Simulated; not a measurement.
# Ti10Rh2Sb4, PBE: a self-consistent calculation at fixed positions

Program: an electronic-structure code (development build), plane waves with its own PAW datasets. The cell matches entry 1531573 of the Crystallography Open Database, at 0.991 times its volume per atom.

## Input

Lengths are in Å, energies in eV and positions fractional. Keys for the starting density, mixing and convergence are left out.

```yaml
crystal:
  lattice:
    - [0.0, 0.0, 5.297872]
    - [5.227087, -5.227087, 2.648936]
    - [5.227087, 5.227087, -2.648936]
  atoms:
    - { symbol: Ti, position: [0.2105, 0.8587, 0.2797] }
    - { symbol: Ti, position: [0.0692, 0.7203, 0.8587] }
    - { symbol: Ti, position: [0.7895, 0.1413, 0.7203] }
    - { symbol: Ti, position: [0.9308, 0.2797, 0.1413] }
    - { symbol: Ti, position: [0.2895, 0.2797, 0.8587] }
    - { symbol: Ti, position: [0.4308, 0.8587, 0.7203] }
    - { symbol: Ti, position: [0.7105, 0.7203, 0.1413] }
    - { symbol: Ti, position: [0.5692, 0.1413, 0.2797] }
    - { symbol: Ti, position: [0.75, 0.5, 0.5] }
    - { symbol: Ti, position: [0.25, 0.5, 0.5] }
    - { symbol: Rh, position: [0.25, 0.0, 0.0] }
    - { symbol: Rh, position: [0.75, 0.0, 0.0] }
    - { symbol: Sb, position: [0.6635, 0.5, 0.827] }
    - { symbol: Sb, position: [0.1635, 0.173, 0.5] }
    - { symbol: Sb, position: [0.3365, 0.5, 0.173] }
    - { symbol: Sb, position: [0.8365, 0.827, 0.5] }
kpoints:
  mp_grid: { grid: [4, 3, 3], shift: [0.0, 0.0, 0.0] }
magnetization:
  spin_polarized: false
scf:
  occupations: { method: fermi_dirac }
  lower_state_search: "off"
hamiltonian:
  pseudopotentials: { kind: paw }
  xc: pbe
basis:
  ecutwfc: 420
```

## Result

- Free energy: -63749.0105 eV per cell, -3984.3132 eV per atom (its zero depends on the PAW datasets)
- Energy extrapolated to zero smearing: -63748.6491 eV per cell
- Valence electrons: 214
- k-points at the start of the run: 14
- Spin: not polarised

Electrons near each atom are the smooth valence density's integral over a sphere (radii in Å: Ti 1.40, Rh 1.40, Sb 1.40). The spheres may overlap, only waves up to 11 Å⁻¹ are summed, and the values aren't ionic charges.

| Atom | Electrons |
|---|---|
| Ti 1 | 10.87 |
| Ti 2 | 10.87 |
| Ti 3 | 10.87 |
| Ti 4 | 10.87 |
| Ti 5 | 10.87 |
| Ti 6 | 10.87 |
| Ti 7 | 10.87 |
| Ti 8 | 10.87 |
| Ti 9 | 11.03 |
| Ti 10 | 11.03 |
| Rh 11 | 16.54 |
| Rh 12 | 16.54 |
| Sb 13 | 13.39 |
| Sb 14 | 13.39 |
| Sb 15 | 13.39 |
| Sb 16 | 13.39 |

Long-wave Fourier components of the smooth valence density, as its integral over the cell times exp(-iG·r), in electrons:

| h k l | d, Å | Re | Im |
|---|---|---|---|
| 0 0 1 | 7.392 | 14.5 | 0.00 |
| 0 1 0 | 7.392 | 14.5 | 0.00 |
| 0 1 1 | 5.227 | 16.9 | 0.00 |
| 0 1 -1 | 5.227 | 16.9 | 0.00 |
| 0 0 2 | 3.696 | 12.4 | 0.00 |
| 0 2 0 | 3.696 | 12.4 | 0.00 |
| 1 0 1 | 3.506 | -12.7 | 0.00 |
| 1 0 -2 | 3.506 | 12.7 | 0.00 |
| 1 1 1 | 3.506 | 12.7 | 0.00 |
| 1 1 -2 | 3.506 | -12.7 | 0.00 |
| 1 2 0 | 3.506 | -12.7 | 0.00 |
| 1 2 -1 | 3.506 | 12.7 | 0.00 |
| 1 -1 0 | 3.506 | 12.7 | 0.00 |
| 1 -1 -1 | 3.506 | -12.7 | 0.00 |

This state isn't known to be the ground state.
